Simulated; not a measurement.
# Co4O8H4, PBE: a self-consistent calculation at fixed positions

Program: an electronic-structure code (development build), plane waves with its own PAW datasets. The cell is a known structure type with other elements put in, then strained and with its atoms displaced. It was generated, and needn't be a real material.

## Input

Lengths are in Å, energies in eV and positions fractional. Keys for the starting density, mixing and convergence are left out.

```yaml
crystal:
  lattice:
    - [4.546197, 0.039072, 0.102762]
    - [0.084562, 10.252124, -0.022748]
    - [0.067447, -0.006899, 3.174571]
  atoms:
    - { symbol: Co, position: [0.054457, 0.854466, 0.260371] }
    - { symbol: Co, position: [0.95579, 0.140589, 0.754122] }
    - { symbol: Co, position: [0.563005, 0.641803, 0.761694] }
    - { symbol: Co, position: [0.455226, 0.355813, 0.229344] }
    - { symbol: O, position: [0.699013, 0.195271, 0.29253] }
    - { symbol: O, position: [0.291084, 0.80749, 0.740257] }
    - { symbol: O, position: [0.193499, 0.299727, 0.762795] }
    - { symbol: O, position: [0.831215, 0.707505, 0.237146] }
    - { symbol: O, position: [0.192791, 0.051349, 0.28837] }
    - { symbol: O, position: [0.792118, 0.949004, 0.777547] }
    - { symbol: O, position: [0.703424, 0.448207, 0.746182] }
    - { symbol: O, position: [0.300644, 0.547755, 0.260001] }
    - { symbol: H, position: [0.381635, 0.087695, 0.250683] }
    - { symbol: H, position: [0.6137, 0.922917, 0.720674] }
    - { symbol: H, position: [0.880368, 0.419844, 0.756481] }
    - { symbol: H, position: [0.109896, 0.583071, 0.277054] }
kpoints:
  mp_grid: { grid: [4, 2, 6], shift: [0.5, 0.5, 0.5] }
magnetization:
  spin_polarized: false
scf:
  occupations: { method: fermi_dirac }
  lower_state_search: "off"
hamiltonian:
  pseudopotentials: { kind: paw }
  xc: pbe
basis:
  ecutwfc: 420
```

## Result

- Free energy: -25099.1810 eV per cell, -1568.6988 eV per atom (its zero depends on the PAW datasets)
- Energy extrapolated to zero smearing: -25099.0360 eV per cell
- Valence electrons: 120
- k-points at the start of the run: 24
- Spin: not polarised

Electrons near each atom are the smooth valence density's integral over a sphere (radii in Å: Co 1.39, O 0.95, H 0.66). The spheres may overlap, only waves up to 11 Å⁻¹ are summed, and the values aren't ionic charges.

| Atom | Electrons |
|---|---|
| Co 1 | 16.92 |
| Co 2 | 16.71 |
| Co 3 | 16.34 |
| Co 4 | 16.56 |
| O 5 | 5.53 |
| O 6 | 5.53 |
| O 7 | 5.52 |
| O 8 | 5.55 |
| O 9 | 5.82 |
| O 10 | 5.86 |
| O 11 | 5.91 |
| O 12 | 5.81 |
| H 13 | 1.11 |
| H 14 | 1.30 |
| H 15 | 1.41 |
| H 16 | 1.15 |

Long-wave Fourier components of the smooth valence density, as the integral over the cell of the density times exp(-iG·r), in electrons:

| h k l | d, Å | Re | Im |
|---|---|---|---|
| 0 1 0 | 10.251 | 0.64 | 0.01 |
| 0 2 0 | 5.125 | -11.8 | 0.38 |
| 1 0 0 | 4.543 | 1.75 | 0.47 |
| 1 1 0 | 4.179 | 35.0 | 0.38 |
| 1 -1 0 | 4.127 | 35.6 | -2.58 |
| 1 2 0 | 3.429 | 13.5 | -0.82 |
| 0 3 0 | 3.417 | -1.22 | -1.08 |
| 1 -2 0 | 3.371 | -16.0 | 1.50 |
| 0 0 1 | 3.172 | 0.46 | 0.37 |
| 0 1 -1 | 3.035 | -2.87 | -0.29 |
| 0 1 1 | 3.026 | -2.16 | -0.01 |
| 1 3 0 | 2.753 | -32.5 | -0.52 |
| 1 -3 0 | 2.709 | -33.1 | 4.25 |
| 0 2 -1 | 2.703 | -25.3 | 0.01 |

This state isn't known to be the ground state. Spin polarisation was switched off, and a magnetic state may lie much lower.
